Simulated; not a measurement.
# SO4Zn, r2SCANh: a self-consistent calculation at fixed positions

Program: an electronic-structure code (development build), plane waves with its own PAW datasets. The cell is strained, with displaced atoms. It was generated, and needn't be a real material.

## Input

Lengths are in Å, energies in eV and positions fractional. Keys for the starting density, mixing and convergence are left out.

```yaml
crystal:
  lattice:
    - [-0.021221, 3.56098, 3.565663]
    - [3.582213, -0.037271, 3.581713]
    - [3.579272, 3.57409, -0.034331]
  atoms:
    - { symbol: S, position: [0.999433, 0.015277, 0.002017] }
    - { symbol: O, position: [0.914125, 0.87361, 0.865604] }
    - { symbol: O, position: [0.875635, 0.869124, 0.346481] }
    - { symbol: O, position: [0.365477, 0.897168, 0.877108] }
    - { symbol: O, position: [0.885632, 0.354081, 0.883907] }
    - { symbol: Zn, position: [0.744996, 0.75994, 0.755467] }
kpoints:
  mp_grid: { grid: [3, 3, 3], shift: [0, 0, 0] }
magnetization:
  spin_polarized: false
scf:
  occupations: { method: fermi_dirac, width: 0.0516 }
hamiltonian:
  pseudopotentials: { kind: paw }
  xc: r2scanh
basis:
  ecutwfc: 500
```

## Result

The hybrid ran on the mesh above. Its free energy and density were then corrected to a 4×4×4 mesh, by adding the change that an r2SCAN run showed between the two meshes.

- Free energy: -6499.4699 eV per cell, -1083.2450 eV per atom (its zero depends on the PAW datasets)
- Valence electrons: 42
- k-points at the start of the run: 14
- Spin: not polarised

Electrons near each atom are the smooth valence density's integral over a sphere (radii in Å: S 1.32, O 0.95, Zn 1.40). The spheres may overlap, only waves up to 11 Å⁻¹ are summed, and the values aren't ionic charges.

| Atom | Electrons |
|---|---|
| S 1 | 10.35 |
| O 2 | 6.16 |
| O 3 | 6.15 |
| O 4 | 6.18 |
| O 5 | 6.21 |
| Zn 6 | 14.98 |

Long-wave Fourier components of the smooth valence density, as the integral over the cell of the density times exp(-iG·r), in electrons:

| h k l | d, Å | Re | Im |
|---|---|---|---|
| 0 1 0 | 4.166 | 12.3 | 15.9 |
| 0 0 1 | 4.162 | 11.9 | 16.3 |
| 1 0 0 | 4.141 | 11.7 | 15.5 |
| 1 1 1 | 4.109 | 11.1 | -16.1 |
| 0 1 1 | 3.591 | -4.35 | 0.72 |
| 1 1 0 | 3.591 | -5.31 | -0.07 |
| 1 0 1 | 3.586 | -3.59 | -0.05 |
| 0 1 -1 | 2.555 | 9.25 | -1.24 |
| 1 -1 0 | 2.546 | 9.14 | -0.27 |
| 1 0 -1 | 2.546 | 9.03 | -0.25 |
| 1 2 1 | 2.533 | 8.87 | -1.14 |
| 1 1 2 | 2.529 | 9.38 | -2.64 |
| 2 1 1 | 2.520 | 9.33 | 1.97 |
| 1 1 -1 | 2.175 | -3.48 | 1.40 |

This state isn't known to be the ground state.
